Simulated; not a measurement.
# S4TeFe3, a composed functional: a self-consistent calculation at fixed positions

Program: an electronic-structure code (development build), plane waves with its own PAW datasets. The cell is a known structure type with other elements put in, at an estimated volume. It was generated, and needn't be a real material.

## Input

Lengths are in Å, energies in eV and positions fractional. Keys for the starting density, mixing and convergence are left out.

```yaml
crystal:
  lattice:
    - [0.0, 5.4800061, 0.0]
    - [5.4800061, 0.0, 0.0]
    - [2.74000305, 2.74000305, -5.47040023]
  atoms:
    - { symbol: S, position: [0.61685, 0.61685, 0.25784] }
    - { symbol: S, position: [0.38315, 0.87469, 0.74216] }
    - { symbol: S, position: [0.12531, 0.12531, 0.25784] }
    - { symbol: S, position: [0.87469, 0.38315, 0.74216] }
    - { symbol: Te, position: [0.0, 0.0, 0.0] }
    - { symbol: Fe, position: [0.25, 0.75, 0.5] }
    - { symbol: Fe, position: [0.75, 0.25, 0.5] }
    - { symbol: Fe, position: [0.5, 0.5, 0.0] }
kpoints:
  mp_grid: { grid: [4, 4, 4], shift: [0.0, 0.0, 0.5] }
magnetization:
  spin_polarized: false
scf:
  occupations: { method: fermi_dirac, width: 0.0808 }
  lower_state_search: "off"
hamiltonian:
  pseudopotentials: { kind: paw }
  xc: { exchange: { rpbe: 0.2, rpw86: 0.8 }, correlation: pbe }
basis:
  ecutwfc: 420
```

## Result

- Free energy: -24181.7322 eV per cell, -3022.7165 eV per atom (its zero depends on the PAW datasets)
- Energy extrapolated to zero smearing: -24181.5784 eV per cell
- Valence electrons: 88
- k-points at the start of the run: 11
- Spin: not polarised

Electrons near each atom are the smooth valence density's integral over a sphere (radii in Å: S 1.32, Te 1.40, Fe 1.40). The spheres may overlap, only waves up to 11 Å⁻¹ are summed, and the values aren't ionic charges.

| Atom | Electrons |
|---|---|
| S 1 | 5.46 |
| S 2 | 5.46 |
| S 3 | 5.46 |
| S 4 | 5.46 |
| Te 5 | 14.22 |
| Fe 6 | 15.59 |
| Fe 7 | 15.59 |
| Fe 8 | 15.52 |

Long-wave Fourier components of the smooth valence density, as its integral over the cell times exp(-iG·r), in electrons:

| h k l | d, Å | Re | Im |
|---|---|---|---|
| 0 0 1 | 5.470 | -2.09 | 0.00 |
| 0 1 0 | 4.900 | -1.67 | 0.00 |
| 1 0 0 | 4.900 | -1.67 | 0.00 |
| 0 1 1 | 4.900 | -1.67 | 0.00 |
| 1 0 1 | 4.900 | -1.67 | 0.00 |
| 1 1 1 | 3.875 | -1.74 | 0.00 |
| 1 -1 0 | 3.875 | -1.74 | 0.00 |
| 1 1 0 | 3.162 | 44.9 | -11.3 |
| 1 1 2 | 3.162 | 44.9 | 11.3 |
| 1 -1 1 | 3.162 | 44.9 | -11.3 |
| 1 -1 -1 | 3.162 | 44.9 | 11.3 |
| 0 1 -1 | 3.036 | -1.92 | 0.00 |
| 1 0 -1 | 3.036 | -1.92 | 0.00 |
| 0 1 2 | 3.036 | -1.92 | 0.00 |

This state isn't known to be the ground state.
